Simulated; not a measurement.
# Ni2Ho4Sb4, r2SCAN: a self-consistent calculation at fixed positions

Program: an electronic-structure code (development build), plane waves with its own PAW datasets. The cell is a known structure type with other elements put in, then strained and with its atoms displaced. It was generated, and needn't be a real material.

## Input

Lengths are in Å, energies in eV and positions fractional. Keys for the starting density, mixing and convergence are left out.

```yaml
crystal:
  lattice:
    - [4.390336, 0.012016, 0.055267]
    - [-2.184762, 3.769566, -0.07118]
    - [0.185965, -0.169193, 15.51471]
  atoms:
    - { symbol: Ni, position: [0.048242, 0.010723, 0.247539] }
    - { symbol: Ni, position: [0.999522, 0.002459, 0.736766] }
    - { symbol: Ho, position: [0.323369, 0.63244, 0.608616] }
    - { symbol: Ho, position: [0.649736, 0.353504, 0.116831] }
    - { symbol: Ho, position: [0.32144, 0.667296, 0.885572] }
    - { symbol: Ho, position: [0.659601, 0.323907, 0.385064] }
    - { symbol: Sb, position: [0.003132, 0.994153, 0.001843] }
    - { symbol: Sb, position: [0.013338, 0.990959, 0.494629] }
    - { symbol: Sb, position: [0.338715, 0.681497, 0.249896] }
    - { symbol: Sb, position: [0.669852, 0.346149, 0.750148] }
kpoints:
  mp_grid: { grid: [5, 5, 2], shift: [0.0, 0.5, 0.0] }
magnetization:
  spin_polarized: false
scf:
  occupations: { method: gaussian, width: 0.2568 }
  lower_state_search: standard
hamiltonian:
  pseudopotentials: { kind: paw }
  xc: r2scan
basis:
  ecutwfc: 500
```

## Result

- Free energy: -83008.4458 eV per cell, -8300.8446 eV per atom (its zero depends on the PAW datasets)
- Energy extrapolated to zero smearing: -83007.6186 eV per cell
- Valence electrons: 180
- k-points at the start of the run: 26
- Spin: not polarised

Electrons near each atom are the smooth valence density's integral over a sphere (radii in Å: Ni 1.38, Ho 1.40, Sb 1.40). The spheres may overlap, only waves up to 11 Å⁻¹ are summed, and the values aren't ionic charges.

| Atom | Electrons |
|---|---|
| Ni 1 | 17.71 |
| Ni 2 | 17.64 |
| Ho 3 | 18.84 |
| Ho 4 | 18.85 |
| Ho 5 | 18.81 |
| Ho 6 | 18.85 |
| Sb 7 | 13.34 |
| Sb 8 | 13.36 |
| Sb 9 | 13.39 |
| Sb 10 | 13.34 |

Long-wave Fourier components of the smooth valence density, as its integral over the cell times exp(-iG·r), in electrons:

| h k l | d, Å | Re | Im |
|---|---|---|---|
| 0 0 1 | 15.508 | -1.81 | -1.58 |
| 0 0 2 | 7.754 | -23.1 | -2.58 |
| 0 0 3 | 5.169 | 1.10 | 0.31 |
| 0 0 4 | 3.877 | 12.4 | 5.40 |
| 1 0 0 | 3.804 | 8.87 | -7.56 |
| 1 -1 0 | 3.785 | 13.5 | -6.95 |
| 0 1 0 | 3.775 | 6.45 | -0.63 |
| 1 -1 1 | 3.705 | -22.2 | -1.94 |
| 1 0 1 | 3.703 | 10.8 | 3.86 |
| 0 1 -1 | 3.687 | 15.3 | 5.07 |
| 1 0 -1 | 3.686 | -13.2 | -3.10 |
| 1 -1 -1 | 3.650 | 21.0 | -1.72 |
| 0 1 1 | 3.649 | -16.2 | -0.59 |
| 1 -1 2 | 3.446 | -2.33 | -5.61 |

This state isn't known to be the ground state.
